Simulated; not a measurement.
# Cr2B6Ce, a composed functional: a self-consistent calculation at fixed positions

Program: an electronic-structure code (development build), plane waves with its own PAW datasets. The cell is strained, with displaced atoms. It was generated, and needn't be a real material.

## Input

Lengths are in Å, energies in eV and positions fractional. Keys for the starting density, mixing and convergence are left out.

```yaml
crystal:
  lattice:
    - [-0.015536, -0.059787, 3.118097]
    - [3.384493, -4.260071, 1.622781]
    - [3.384026, 4.247451, -1.655635]
  atoms:
    - { symbol: Cr, position: [0.154534, 0.853181, 0.162424] }
    - { symbol: Cr, position: [0.871815, 0.150251, 0.859065] }
    - { symbol: B, position: [0.296626, 0.880295, 0.526871] }
    - { symbol: B, position: [0.69491, 0.102602, 0.43592] }
    - { symbol: B, position: [0.599897, 0.511767, 0.857525] }
    - { symbol: B, position: [0.300615, 0.467829, 0.084805] }
    - { symbol: B, position: [0.454522, 0.860123, 0.868116] }
    - { symbol: B, position: [0.51462, 0.14096, 0.112865] }
    - { symbol: Ce, position: [0.98646, 0.501835, 0.515043] }
kpoints:
  mp_grid: { grid: [6, 4, 4], shift: [0.0, 0.0, 0.5] }
magnetization:
  spin_polarized: false
scf:
  occupations: { method: fermi_dirac }
  lower_state_search: "off"
hamiltonian:
  pseudopotentials: { kind: paw }
  xc: { exchange: { rpw86: 0.15, slater: 0.85 }, correlation: vwn5 }
basis:
  ecutwfc: 420
```

## Result

- Free energy: -14031.6139 eV per cell, -1559.0682 eV per atom (its zero depends on the PAW datasets)
- Energy extrapolated to zero smearing: -14031.5192 eV per cell
- Valence electrons: 58
- k-points at the start of the run: 48
- Spin: not polarised

Electrons near each atom are the smooth valence density's integral over a sphere (radii in Å: Cr 1.40, B 1.15, Ce 1.40). The spheres may overlap, only waves up to 11 Å⁻¹ are summed, and the values aren't ionic charges.

| Atom | Electrons |
|---|---|
| Cr 1 | 14.18 |
| Cr 2 | 14.23 |
| B 3 | 3.02 |
| B 4 | 2.94 |
| B 5 | 3.13 |
| B 6 | 2.98 |
| B 7 | 3.24 |
| B 8 | 3.39 |
| Ce 9 | 9.72 |

Long-wave Fourier components of the smooth valence density, as its integral over the cell times exp(-iG·r), in electrons:

| h k l | d, Å | Re | Im |
|---|---|---|---|
| 0 1 0 | 5.291 | 7.74 | -0.17 |
| 0 0 1 | 5.271 | 7.82 | 0.18 |
| 0 1 -1 | 4.221 | -0.65 | 0.42 |
| 0 1 1 | 3.384 | 20.0 | -3.47 |
| 1 1 -1 | 2.960 | 9.59 | 0.32 |
| 1 0 0 | 2.888 | 10.9 | -1.37 |
| 1 0 -1 | 2.841 | 12.3 | -1.08 |
| 1 1 0 | 2.820 | 14.9 | -1.59 |
| 0 2 0 | 2.646 | 0.55 | 0.32 |
| 0 0 2 | 2.635 | -0.01 | 0.63 |
| 0 2 -1 | 2.602 | -16.7 | -1.19 |
| 0 1 -2 | 2.595 | -16.9 | -3.02 |
| 1 1 -2 | 2.394 | -10.3 | -1.23 |
| 1 2 -1 | 2.385 | -10.2 | -0.08 |

This state isn't known to be the ground state.
